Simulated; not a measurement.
# Na2Br2, PBE: a self-consistent calculation at fixed positions

Program: an electronic-structure code (development build), plane waves with its own PAW datasets. The cell is strained, with displaced atoms. It was generated, and needn't be a real material.

## Input

Lengths are in Å, energies in eV and positions fractional. Keys for the starting density, mixing and convergence are left out.

```yaml
crystal:
  lattice:
    - [-2.965317, 0.069758, 3.030545]
    - [2.969923, 0.013863, 3.035151]
    - [-0.055894, 5.997383, 0.083621]
  atoms:
    - { symbol: Na, position: [0.012572, 0.977783, 0.00386] }
    - { symbol: Na, position: [0.47461, 0.512663, 0.510215] }
    - { symbol: Br, position: [0.012726, 0.005302, 0.484552] }
    - { symbol: Br, position: [0.500407, 0.517525, 0.996297] }
kpoints:
  mp_grid: { grid: [4, 4, 3], shift: [0.0, 0.5, 0.0] }
magnetization:
  spin_polarized: false
scf:
  occupations: { method: fermi_dirac }
  lower_state_search: "off"
hamiltonian:
  pseudopotentials: { kind: paw }
  xc: pbe
basis:
  ecutwfc: 420
```

## Result

- Free energy: -8545.4689 eV per cell, -2136.3672 eV per atom (its zero depends on the PAW datasets)
- Energy extrapolated to zero smearing: -8545.4689 eV per cell
- Valence electrons: 32
- k-points at the start of the run: 24
- Spin: not polarised

Electrons near each atom are the smooth valence density's integral over a sphere (radii in Å: Na 1.40, Br 1.40). The spheres may overlap, only waves up to 11 Å⁻¹ are summed, and the values aren't ionic charges.

| Atom | Electrons |
|---|---|
| Na 1 | 8.23 |
| Na 2 | 8.22 |
| Br 3 | 6.12 |
| Br 4 | 6.12 |

Long-wave Fourier components of the smooth valence density, as the integral over the cell of the density times exp(-iG·r), in electrons:

| h k l | d, Å | Re | Im |
|---|---|---|---|
| 0 0 1 | 5.995 | 0.04 | -0.11 |
| 0 1 0 | 4.245 | -0.02 | 2.00 |
| 1 0 0 | 4.237 | 0.06 | -2.14 |
| 1 0 1 | 3.515 | 6.50 | -0.20 |
| 0 1 1 | 3.474 | 6.54 | -0.11 |
| 0 1 -1 | 3.455 | 6.65 | 2.02 |
| 1 0 -1 | 3.408 | 6.64 | 1.91 |
| 1 1 0 | 3.032 | 19.2 | 0.27 |
| 0 0 2 | 2.997 | 18.9 | -0.48 |
| 1 -1 0 | 2.967 | 18.5 | 0.30 |
| 1 1 1 | 2.736 | -0.01 | -0.04 |
| 1 -1 1 | 2.679 | -0.11 | -2.44 |
| 1 1 -1 | 2.676 | 0.07 | -0.21 |
| 1 -1 -1 | 2.640 | 0.18 | -2.60 |

This state isn't known to be the ground state.
